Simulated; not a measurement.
# Te4ZrC2, r2SCAN: a self-consistent calculation at fixed positions

Program: an electronic-structure code (development build), plane waves with its own PAW datasets. The cell is a known structure type with other elements put in, at an estimated volume, with no exact symmetry. It was generated, and needn't be a real material.

## Input

Lengths are in Å, energies in eV and positions fractional. Keys for the starting density, mixing and convergence are left out.

```yaml
crystal:
  lattice:
    - [0.09114377, 5.93590172, -0.07568084]
    - [5.92311258, 0.09114377, -0.09199611]
    - [3.100562, 3.09038678, -6.07017961]
  atoms:
    - { symbol: Te, position: [0.403268, 0.381454, 0.735058] }
    - { symbol: Te, position: [0.605418, 0.113271, 0.25935] }
    - { symbol: Te, position: [0.882702, 0.878004, 0.773387] }
    - { symbol: Te, position: [0.138871, 0.642174, 0.230128] }
    - { symbol: Zr, position: [0.973963, 0.979172, 0.031764] }
    - { symbol: C, position: [0.771, 0.254909, 0.485201] }
    - { symbol: C, position: [0.512881, 0.535241, 0.982849] }
kpoints:
  mp_grid: { grid: [4, 4, 3], shift: [0.0, 0.5, 0.0] }
magnetization:
  spin_polarized: false
scf:
  occupations: { method: fermi_dirac, width: 0.0251 }
  lower_state_search: "off"
hamiltonian:
  pseudopotentials: { kind: paw }
  xc: r2scan
basis:
  ecutwfc: 500
```

## Result

- Free energy: -32668.3105 eV per cell, -4666.9015 eV per atom (its zero depends on the PAW datasets)
- Energy extrapolated to zero smearing: -32668.3104 eV per cell
- Valence electrons: 84
- k-points at the start of the run: 24
- Spin: not polarised

Electrons near each atom are the smooth valence density's integral over a sphere (radii in Å: Te 1.40, Zr 1.40, C 1.06). The spheres may overlap, only waves up to 11 Å⁻¹ are summed, and the values aren't ionic charges.

| Atom | Electrons |
|---|---|
| Te 1 | 14.00 |
| Te 2 | 14.15 |
| Te 3 | 14.15 |
| Te 4 | 14.25 |
| Zr 5 | 10.54 |
| C 6 | 3.10 |
| C 7 | 3.14 |

Long-wave Fourier components of the smooth valence density, as its integral over the cell times exp(-iG·r), in electrons:

| h k l | d, Å | Re | Im |
|---|---|---|---|
| 0 0 1 | 5.983 | 11.1 | -1.95 |
| 0 1 1 | 5.371 | 7.90 | 4.90 |
| 1 0 1 | 5.368 | 6.78 | -2.54 |
| 1 0 0 | 5.263 | 3.28 | 4.32 |
| 0 1 0 | 5.242 | 7.36 | 0.53 |
| 1 1 1 | 4.255 | 8.27 | 5.25 |
| 1 -1 0 | 4.128 | 7.74 | -1.85 |
| 1 1 2 | 3.534 | 9.46 | -42.7 |
| 1 -1 -1 | 3.404 | 10.4 | -40.0 |
| 1 1 0 | 3.404 | 14.3 | 41.8 |
| 1 -1 1 | 3.392 | 12.4 | 40.5 |
| 0 1 2 | 3.356 | 2.72 | 0.90 |
| 1 0 2 | 3.349 | 0.82 | 2.15 |
| 1 0 -1 | 3.272 | 8.82 | 0.13 |

This state isn't known to be the ground state.
